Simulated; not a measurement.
# Be8Fe4, r2SCAN: a self-consistent calculation at fixed positions

Program: an electronic-structure code (development build), plane waves with its own PAW datasets. The cell is a slab in vacuum. It was generated, and needn't be a real material.

## Input

Lengths are in Å, energies in eV and positions fractional. Keys for the starting density, mixing and convergence are left out.

```yaml
crystal:
  lattice:
    - [4.202916, 0.0, 0.0]
    - [-0.089872, -6.837968, 0.0]
    - [0.0, 0.0, 20.12111921]
  atoms:
    - { symbol: Be, position: [0.478626, 0.248922, 0.54534437] }
    - { symbol: Be, position: [0.701155, 0.759306, 0.5759228] }
    - { symbol: Be, position: [0.176056, 0.24399, 0.44651487] }
    - { symbol: Be, position: [0.925218, 0.763553, 0.48715995] }
    - { symbol: Be, position: [0.642276, 0.263811, 0.46182489] }
    - { symbol: Be, position: [0.176616, 0.751156, 0.57755829] }
    - { symbol: Be, position: [0.957369, 0.999052, 0.42244171] }
    - { symbol: Be, position: [0.972017, 0.492698, 0.42532932] }
    - { symbol: Fe, position: [0.957827, 0.100977, 0.54254975] }
    - { symbol: Fe, position: [0.502735, 0.574001, 0.48714282] }
    - { symbol: Fe, position: [0.924187, 0.457601, 0.5455018] }
    - { symbol: Fe, position: [0.452086, 0.901962, 0.47920191] }
kpoints:
  mp_grid: { grid: [4, 3, 1], shift: [0.0, 0.0, 0.0] }
magnetization:
  spin_polarized: false
scf:
  occupations: { method: fermi_dirac }
  lower_state_search: "off"
hamiltonian:
  pseudopotentials: { kind: paw }
  xc: r2scan
efield:
  axis: 3
  dipole_correction: true
  amplitude: 0.108
basis:
  ecutwfc: 500
```

## Result

- Free energy: -18676.5842 eV per cell, -1556.3820 eV per atom (its zero depends on the PAW datasets)
- Energy extrapolated to zero smearing: -18676.3610 eV per cell
- Valence electrons: 80
- k-points at the start of the run: 7
- Spin: not polarised

Electrons near each atom are the smooth valence density's integral over a sphere (radii in Å: Be 1.31, Fe 1.40). The spheres may overlap, only waves up to 11 Å⁻¹ are summed, and the values aren't ionic charges.

| Atom | Electrons |
|---|---|
| Be 1 | 2.04 |
| Be 2 | 2.04 |
| Be 3 | 2.23 |
| Be 4 | 2.50 |
| Be 5 | 2.36 |
| Be 6 | 1.91 |
| Be 7 | 1.75 |
| Be 8 | 1.75 |
| Fe 9 | 15.62 |
| Fe 10 | 15.98 |
| Fe 11 | 15.79 |
| Fe 12 | 15.73 |

Long-wave Fourier components of the smooth valence density, as its integral over the cell times exp(-iG·r), in electrons:

| h k l | d, Å | Re | Im |
|---|---|---|---|
| 0 0 1 | 20.121 | -76.5 | 4.59 |
| 0 0 2 | 10.061 | 67.0 | -8.45 |
| 0 1 0 | 6.838 | -3.36 | 2.37 |
| 0 0 3 | 6.707 | -53.7 | 11.0 |
| 0 1 1 | 6.474 | 6.53 | -3.98 |
| 0 1 -1 | 6.474 | -0.02 | -1.23 |
| 0 1 2 | 5.655 | -9.59 | 5.88 |
| 0 1 -2 | 5.655 | 3.68 | 0.78 |
| 0 0 4 | 5.030 | 39.5 | -11.9 |
| 0 1 3 | 4.788 | 12.5 | -7.91 |
| 0 1 -3 | 4.788 | -7.47 | -1.15 |
| 1 0 0 | 4.203 | 0.43 | 6.71 |
| 1 0 1 | 4.114 | -2.52 | 2.05 |
| 1 0 -1 | 4.114 | 3.60 | -14.7 |

This state isn't known to be the ground state.
